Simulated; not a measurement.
# Zn2Tb2, PBE: a self-consistent calculation at fixed positions

Program: an electronic-structure code (development build), plane waves with its own PAW datasets. The cell matches entry 1541249 of the Crystallography Open Database, at 1.012 times its volume per atom.

## Input

Lengths are in Å, energies in eV and positions fractional. Keys for the starting density, mixing and convergence are left out.

```yaml
crystal:
  lattice:
    - [3.58476916, 0.0, 0.0]
    - [0.0, 3.58476916, 0.0]
    - [0.0, 0.0, 7.16953831]
  atoms:
    - { symbol: Zn, position: [0.5, 0.5, 0.25] }
    - { symbol: Zn, position: [0.5, 0.5, 0.75] }
    - { symbol: Tb, position: [0.0, 0.0, 0.0], spin: 6.0 }
    - { symbol: Tb, position: [0.0, 0.0, 0.5], spin: 6.0 }
kpoints:
  mp_grid: { grid: [5, 5, 3], shift: [0.5, 0.5, 0.5] }
magnetization:
  spin_polarized: true
scf:
  occupations: { method: fermi_dirac }
hamiltonian:
  pseudopotentials: { kind: paw }
  xc: pbe
basis:
  ecutwfc: 420
```

## Result

- Free energy: -26527.0037 eV per cell, -6631.7509 eV per atom (its zero depends on the PAW datasets)
- Energy extrapolated to zero smearing: -26526.7834 eV per cell
- Valence electrons: 62
- k-points at the start of the run: 38 (the crystal's symmetry wasn't imposed)
- Spin: collinear
- Total spin moment of the cell: about 12.2 μB

Electrons near each atom are the smooth valence density's integral over a sphere (radii in Å: Zn 1.40, Tb 1.40). The spheres may overlap, only waves up to 11 Å⁻¹ are summed, and the values aren't ionic charges. The spin moments are the program's own, from other spheres that don't overlap.

| Atom | Electrons | Spin moment, μB |
|---|---|---|
| Zn 1 | 11.23 | 0.01 |
| Zn 2 | 11.23 | 0.01 |
| Tb 3 | 16.82 | 5.90 |
| Tb 4 | 16.82 | 5.90 |

Long-wave Fourier components of the smooth valence density, as its integral over the cell times exp(-iG·r), in electrons:

| h k l | d, Å | Re | Im |
|---|---|---|---|
| 0 1 0 | 3.585 | 7.51 | 0.00 |
| 1 0 0 | 3.585 | 7.51 | 0.00 |
| 0 0 2 | 3.585 | 7.51 | 0.00 |
| 1 1 0 | 2.535 | 35.1 | 0.00 |
| 1 -1 0 | 2.535 | 35.1 | 0.00 |
| 0 1 2 | 2.535 | 35.1 | 0.00 |
| 0 1 -2 | 2.535 | 35.1 | 0.00 |
| 1 0 2 | 2.535 | 35.1 | 0.00 |
| 1 0 -2 | 2.535 | 35.1 | 0.00 |
| 1 1 2 | 2.070 | 3.19 | 0.00 |
| 1 1 -2 | 2.070 | 3.19 | 0.00 |
| 1 -1 2 | 2.070 | 3.19 | 0.00 |
| 1 -1 -2 | 2.070 | 3.19 | 0.00 |
| 0 2 0 | 1.792 | 24.6 | 0.00 |

This state isn't known to be the ground state. An open f shell has many self-consistent states, and a run often ends in a higher one.
